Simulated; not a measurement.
# In2Co3S2, a composed functional: a self-consistent calculation at fixed positions

Program: an electronic-structure code (development build), plane waves with its own PAW datasets. The cell is strained, with displaced atoms. It was generated, and needn't be a real material.

## Input

Lengths are in Å, energies in eV and positions fractional. Keys for the starting density, mixing and convergence are left out.

```yaml
crystal:
  lattice:
    - [-0.088054, -3.07811, 4.510619]
    - [2.716899, -1.582347, -4.525083]
    - [2.854442, 1.559994, 4.398675]
  atoms:
    - { symbol: In, position: [0.998341, 0.952679, 0.973183] }
    - { symbol: Co, position: [0.996421, 0.48843, 0.502919] }
    - { symbol: Co, position: [0.501975, 0.000279, 0.491368] }
    - { symbol: Co, position: [0.992602, 0.960584, 0.459791] }
    - { symbol: S, position: [0.737495, 0.296522, 0.874173] }
    - { symbol: S, position: [0.207447, 0.708243, 0.19989] }
    - { symbol: In, position: [0.504377, 0.512071, 0.515449] }
kpoints:
  mp_grid: { grid: [4, 4, 4], shift: [0.0, 0.0, 0.5] }
magnetization:
  spin_polarized: false
scf:
  occupations: { method: fermi_dirac }
  lower_state_search: "off"
hamiltonian:
  pseudopotentials: { kind: paw }
  xc: { exchange: r2scan, correlation: pbe }
basis:
  ecutwfc: 500
```

## Result

- Free energy: -28428.1815 eV per cell, -4061.1688 eV per atom (its zero depends on the PAW datasets)
- Energy extrapolated to zero smearing: -28428.1028 eV per cell
- Valence electrons: 89
- k-points at the start of the run: 32
- Spin: not polarised

Electrons near each atom are the smooth valence density's integral over a sphere (radii in Å: In 1.40, Co 1.39, S 1.32). The spheres may overlap, only waves up to 11 Å⁻¹ are summed, and the values aren't ionic charges.

| Atom | Electrons |
|---|---|
| In 1 | 11.43 |
| Co 2 | 17.19 |
| Co 3 | 16.77 |
| Co 4 | 17.36 |
| S 5 | 5.41 |
| S 6 | 6.13 |
| In 7 | 11.45 |

Long-wave Fourier components of the smooth valence density, as its integral over the cell times exp(-iG·r), in electrons:

| h k l | d, Å | Re | Im |
|---|---|---|---|
| 0 0 1 | 4.528 | -39.7 | -2.62 |
| 1 -1 1 | 4.477 | 11.7 | -1.70 |
| 0 1 0 | 4.469 | 11.6 | 6.17 |
| 1 0 0 | 4.401 | 15.4 | 1.70 |
| 1 -1 0 | 3.964 | -3.60 | -5.55 |
| 1 0 1 | 3.836 | -1.31 | -2.77 |
| 0 1 -1 | 3.814 | -2.83 | 1.95 |
| 0 1 1 | 2.785 | 5.57 | -4.79 |
| 1 -2 1 | 2.753 | 5.90 | 1.85 |
| 1 0 -1 | 2.744 | 5.53 | 2.20 |
| 1 -1 2 | 2.735 | 3.85 | 2.04 |
| 2 -1 1 | 2.729 | 5.65 | -2.86 |
| 1 1 0 | 2.675 | 4.70 | 4.50 |
| 1 -1 -1 | 2.391 | 9.48 | -0.47 |

This state isn't known to be the ground state.
